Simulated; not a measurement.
# W2Al2B2, a composed functional: a self-consistent calculation at fixed positions

Program: an electronic-structure code (development build), plane waves with its own PAW datasets. The cell is strained, with displaced atoms. It was generated, and needn't be a real material.

## Input

Lengths are in Å, energies in eV and positions fractional. Keys for the starting density, mixing and convergence are left out.

```yaml
crystal:
  lattice:
    - [3.167332, 0.009766, 0.012443]
    - [1.562458, -6.909509, 0.009473]
    - [-0.012056, 0.001451, -3.068259]
  atoms:
    - { symbol: W, position: [0.926036, 0.183123, 0.742044], spin: 1.0 }
    - { symbol: W, position: [0.126443, 0.810149, 0.22689], spin: 1.0 }
    - { symbol: Al, position: [0.26926, 0.404332, 0.264043], spin: 0.0 }
    - { symbol: Al, position: [0.718051, 0.591667, 0.754401], spin: 0.0 }
    - { symbol: B, position: [0.44503, 0.063848, 0.259963], spin: 0.0 }
    - { symbol: B, position: [0.550667, 0.921035, 0.758549], spin: 0.0 }
kpoints:
  mp_grid: { grid: [6, 3, 6], shift: [0, 0, 0] }
magnetization:
  spin_polarized: true
scf:
  occupations: { method: fermi_dirac }
hamiltonian:
  pseudopotentials: { kind: paw }
  xc: { preset: r2scan0, exx: 0.341 }
basis:
  ecutwfc: 500
```

## Result

- Free energy: -22178.6080 eV per cell, -3696.4347 eV per atom (its zero depends on the PAW datasets)
- Energy extrapolated to zero smearing: -22178.6065 eV per cell
- Valence electrons: 40
- k-points at the start of the run: 56
- Spin: collinear, with every site's spin moment under 0.01 μB

Electrons near each atom are the smooth valence density's integral over a sphere (radii in Å: W 1.40, Al 1.40, B 1.15). The spheres may overlap, only waves up to 11 Å⁻¹ are summed, and the values aren't ionic charges.

| Atom | Electrons |
|---|---|
| W 1 | 12.82 |
| W 2 | 12.88 |
| Al 3 | 2.76 |
| Al 4 | 2.79 |
| B 5 | 3.37 |
| B 6 | 3.36 |

Long-wave Fourier components of the smooth valence density, as its integral over the cell times exp(-iG·r), in electrons:

| h k l | d, Å | Re | Im |
|---|---|---|---|
| 0 1 0 | 6.914 | 10.4 | 0.37 |
| 0 2 0 | 3.457 | -9.20 | -0.29 |
| 1 0 0 | 3.091 | 9.27 | -2.13 |
| 1 1 0 | 3.083 | 9.54 | -2.13 |
| 0 0 1 | 3.068 | 0.68 | 0.07 |
| 0 1 -1 | 2.805 | -10.7 | 1.13 |
| 0 1 1 | 2.804 | 11.1 | 1.57 |
| 1 -1 0 | 2.618 | -4.03 | 0.59 |
| 1 2 0 | 2.603 | -3.17 | 0.06 |
| 0 3 0 | 2.305 | -8.85 | -0.54 |
| 0 2 -1 | 2.296 | -6.19 | 0.61 |
| 0 2 1 | 2.294 | 5.44 | 0.90 |
| 1 0 -1 | 2.186 | 5.94 | -1.46 |
| 1 1 -1 | 2.183 | -4.25 | 1.04 |

This state isn't known to be the ground state.
